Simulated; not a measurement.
# Cl2Ag5S4P, PBE: a self-consistent calculation at fixed positions

Program: an electronic-structure code (development build), plane waves with its own PAW datasets. The cell is strained, with displaced atoms. It was generated, and needn't be a real material.

## Input

Lengths are in Å, energies in eV and positions fractional. Keys for the starting density, mixing and convergence are left out.

```yaml
crystal:
  lattice:
    - [-7.397399, -0.027545, -0.017017]
    - [0.014374, 0.013088, 6.286124]
    - [0.0279, 5.494142, 3.154715]
  atoms:
    - { symbol: Cl, position: [0.507751, 0.225385, 0.661945] }
    - { symbol: Cl, position: [0.51118, 0.951654, 0.344775] }
    - { symbol: Ag, position: [0.770422, 0.712207, 0.367168] }
    - { symbol: Ag, position: [0.241977, 0.068539, 0.609725] }
    - { symbol: Ag, position: [0.220489, 0.682175, 0.353186] }
    - { symbol: Ag, position: [0.764027, 0.062284, 0.643629] }
    - { symbol: S, position: [0.000428, 0.128419, 0.306459] }
    - { symbol: S, position: [0.99169, 0.400038, 0.709956] }
    - { symbol: Ag, position: [0.472846, 0.413386, 0.996756] }
    - { symbol: S, position: [0.767653, 0.628042, 0.99018] }
    - { symbol: S, position: [0.237777, 0.634392, 0.021418] }
    - { symbol: P, position: [0.009004, 0.467381, 0.983905] }
kpoints:
  mp_grid: { grid: [3, 4, 4], shift: [0.5, 0.0, 0.5] }
magnetization:
  spin_polarized: false
scf:
  occupations: { method: fermi_dirac }
  lower_state_search: "off"
hamiltonian:
  pseudopotentials: { kind: paw }
  xc: pbe
basis:
  ecutwfc: 420
```

## Result

- Free energy: -44477.5658 eV per cell, -3706.4638 eV per atom (its zero depends on the PAW datasets)
- Energy extrapolated to zero smearing: -44477.5658 eV per cell
- Valence electrons: 138
- k-points at the start of the run: 24
- Spin: not polarised

Electrons near each atom are the smooth valence density's integral over a sphere (radii in Å: Cl 1.28, Ag 1.40, S 1.32, P 1.39). The spheres may overlap, only waves up to 11 Å⁻¹ are summed, and the values aren't ionic charges.

| Atom | Electrons |
|---|---|
| Cl 1 | 6.44 |
| Cl 2 | 6.25 |
| Ag 3 | 17.97 |
| Ag 4 | 18.09 |
| Ag 5 | 18.03 |
| Ag 6 | 18.18 |
| S 7 | 5.45 |
| S 8 | 5.50 |
| Ag 9 | 18.06 |
| S 10 | 5.49 |
| S 11 | 5.69 |
| P 12 | 5.58 |

Long-wave Fourier components of the smooth valence density, as its integral over the cell times exp(-iG·r), in electrons:

| h k l | d, Å | Re | Im |
|---|---|---|---|
| 1 0 0 | 7.397 | -6.34 | -2.08 |
| 0 0 1 | 5.487 | -23.8 | -1.35 |
| 0 1 1 | 5.465 | -2.43 | 9.78 |
| 0 1 0 | 5.445 | 1.51 | 5.40 |
| 1 0 -1 | 4.423 | -9.05 | 0.35 |
| 1 -1 -1 | 4.412 | 7.79 | -2.52 |
| 1 0 1 | 4.391 | -16.8 | -4.14 |
| 1 -1 0 | 4.386 | 6.61 | -4.34 |
| 1 1 0 | 4.385 | 1.17 | 15.0 |
| 1 1 1 | 4.379 | 13.0 | 8.68 |
| 2 0 0 | 3.699 | -30.8 | 3.57 |
| 0 1 2 | 3.168 | -54.1 | -30.3 |
| 0 1 -1 | 3.156 | -60.8 | -25.8 |
| 0 2 1 | 3.143 | 6.29 | 53.5 |

This state isn't known to be the ground state.
